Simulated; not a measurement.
# NaF6P, BLYP: a self-consistent calculation at fixed positions

Program: an electronic-structure code (development build), plane waves with its own PAW datasets. The cell is strained, with displaced atoms. It was generated, and needn't be a real material.

## Input

Lengths are in Å, energies in eV and positions fractional. Keys for the starting density, mixing and convergence are left out.

```yaml
crystal:
  lattice:
    - [0.03393, 3.690581, 3.705979]
    - [3.638597, -0.039, 3.778909]
    - [3.666092, 3.791006, -0.066495]
  atoms:
    - { symbol: Na, position: [0.52014, 0.486503, 0.489954] }
    - { symbol: F, position: [0.805074, 0.207596, 0.180058] }
    - { symbol: F, position: [0.222046, 0.775436, 0.204874] }
    - { symbol: F, position: [0.215275, 0.802945, 0.795945] }
    - { symbol: F, position: [0.792788, 0.186525, 0.817107] }
    - { symbol: F, position: [0.185875, 0.199167, 0.805889] }
    - { symbol: F, position: [0.801355, 0.802129, 0.198056] }
    - { symbol: P, position: [0.003157, 0.990987, 0.007021] }
kpoints:
  mp_grid: { grid: [4, 4, 4], shift: [0.5, 0.0, 0.0] }
magnetization:
  spin_polarized: false
scf:
  occupations: { method: fermi_dirac }
  lower_state_search: "off"
hamiltonian:
  pseudopotentials: { kind: paw }
  xc: blyp
basis:
  ecutwfc: 420
```

## Result

- Free energy: -7114.8715 eV per cell, -889.3589 eV per atom (its zero depends on the PAW datasets)
- Energy extrapolated to zero smearing: -7114.8715 eV per cell
- Valence electrons: 56
- k-points at the start of the run: 32
- Spin: not polarised

Electrons near each atom are the smooth valence density's integral over a sphere (radii in Å: Na 1.40, F 0.96, P 1.39). The spheres may overlap, only waves up to 11 Å⁻¹ are summed, and the values aren't ionic charges.

| Atom | Electrons |
|---|---|
| Na 1 | 8.44 |
| F 2 | 7.07 |
| F 3 | 6.92 |
| F 4 | 7.03 |
| F 5 | 7.00 |
| F 6 | 7.01 |
| F 7 | 7.00 |
| P 8 | 16.14 |

Long-wave Fourier components of the smooth valence density, as its integral over the cell times exp(-iG·r), in electrons:

| h k l | d, Å | Re | Im |
|---|---|---|---|
| 0 0 1 | 4.371 | 8.08 | -0.56 |
| 0 1 0 | 4.327 | 6.23 | -0.24 |
| 1 1 1 | 4.272 | 7.61 | -0.16 |
| 1 0 0 | 4.219 | 5.73 | 0.70 |
| 1 1 0 | 3.774 | 24.0 | -0.85 |
| 1 0 1 | 3.758 | 23.2 | 1.06 |
| 0 1 1 | 3.635 | 23.5 | 1.08 |
| 0 1 -1 | 2.713 | 1.38 | -2.53 |
| 1 1 2 | 2.635 | 1.91 | 0.74 |
| 1 2 1 | 2.621 | 1.52 | 2.23 |
| 1 0 -1 | 2.615 | 1.48 | -0.22 |
| 2 1 1 | 2.615 | 0.85 | -1.65 |
| 1 -1 0 | 2.591 | 0.03 | 0.79 |
| 1 0 2 | 2.293 | -5.57 | 1.66 |

This state isn't known to be the ground state.
